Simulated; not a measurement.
# GeBaS6, PBE: a self-consistent calculation at fixed positions

Program: an electronic-structure code (development build), plane waves with its own PAW datasets. The cell is a known structure type with other elements put in, then strained and with its atoms displaced. It was generated, and needn't be a real material.

## Input

Lengths are in Å, energies in eV and positions fractional. Keys for the starting density, mixing and convergence are left out.

```yaml
crystal:
  lattice:
    - [5.443197, -0.022127, 0.00322]
    - [-0.781343, 5.48275, -0.00234]
    - [-0.752734, -0.887255, 5.303165]
  atoms:
    - { symbol: Ge, position: [0.006898, 0.039756, 0.001717] }
    - { symbol: Ba, position: [0.48261, 0.490237, 0.488384] }
    - { symbol: S, position: [0.737894, 0.750674, 0.111154] }
    - { symbol: S, position: [0.042306, 0.72354, 0.740867] }
    - { symbol: S, position: [0.728977, 0.058719, 0.71586] }
    - { symbol: S, position: [0.260588, 0.31349, 0.875733] }
    - { symbol: S, position: [0.309067, 0.954286, 0.280976] }
    - { symbol: S, position: [0.863154, 0.236185, 0.227328] }
kpoints:
  mp_grid: { grid: [4, 4, 4], shift: [0.0, 0.5, 0.0] }
magnetization:
  spin_polarized: false
scf:
  occupations: { method: fermi_dirac, width: 0.0271 }
  lower_state_search: "off"
hamiltonian:
  pseudopotentials: { kind: paw }
  xc: pbe
basis:
  ecutwfc: 420
```

## Result

- Free energy: -15652.6044 eV per cell, -1956.5755 eV per atom (its zero depends on the PAW datasets)
- Energy extrapolated to zero smearing: -15652.5940 eV per cell
- Valence electrons: 60
- k-points at the start of the run: 32
- Spin: not polarised

Electrons near each atom are the smooth valence density's integral over a sphere (radii in Å: Ge 1.40, Ba 1.40, S 1.32). The spheres may overlap, only waves up to 11 Å⁻¹ are summed, and the values aren't ionic charges.

| Atom | Electrons |
|---|---|
| Ge 1 | 14.98 |
| Ba 2 | 7.46 |
| S 3 | 5.19 |
| S 4 | 5.27 |
| S 5 | 5.40 |
| S 6 | 5.34 |
| S 7 | 5.26 |
| S 8 | 5.69 |

Long-wave Fourier components of the smooth valence density, as its integral over the cell times exp(-iG·r), in electrons:

| h k l | d, Å | Re | Im |
|---|---|---|---|
| 0 1 0 | 5.404 | 11.6 | -3.50 |
| 1 0 0 | 5.315 | 9.80 | 1.20 |
| 0 0 1 | 5.303 | 10.6 | -0.33 |
| 1 -1 0 | 4.154 | 15.4 | 3.70 |
| 0 1 -1 | 4.144 | 14.0 | -0.84 |
| 1 0 -1 | 4.100 | 14.8 | -1.69 |
| 1 1 0 | 3.506 | 11.6 | 0.16 |
| 0 1 1 | 3.505 | 12.2 | -4.16 |
| 1 0 1 | 3.483 | 16.2 | 2.42 |
| 1 -1 1 | 3.272 | 9.94 | 4.13 |
| 1 -1 -1 | 3.268 | 11.2 | 2.25 |
| 1 1 -1 | 3.264 | 13.3 | -1.59 |
| 0 2 0 | 2.702 | 6.13 | -3.83 |
| 1 1 1 | 2.673 | -4.58 | -3.94 |

This state isn't known to be the ground state.
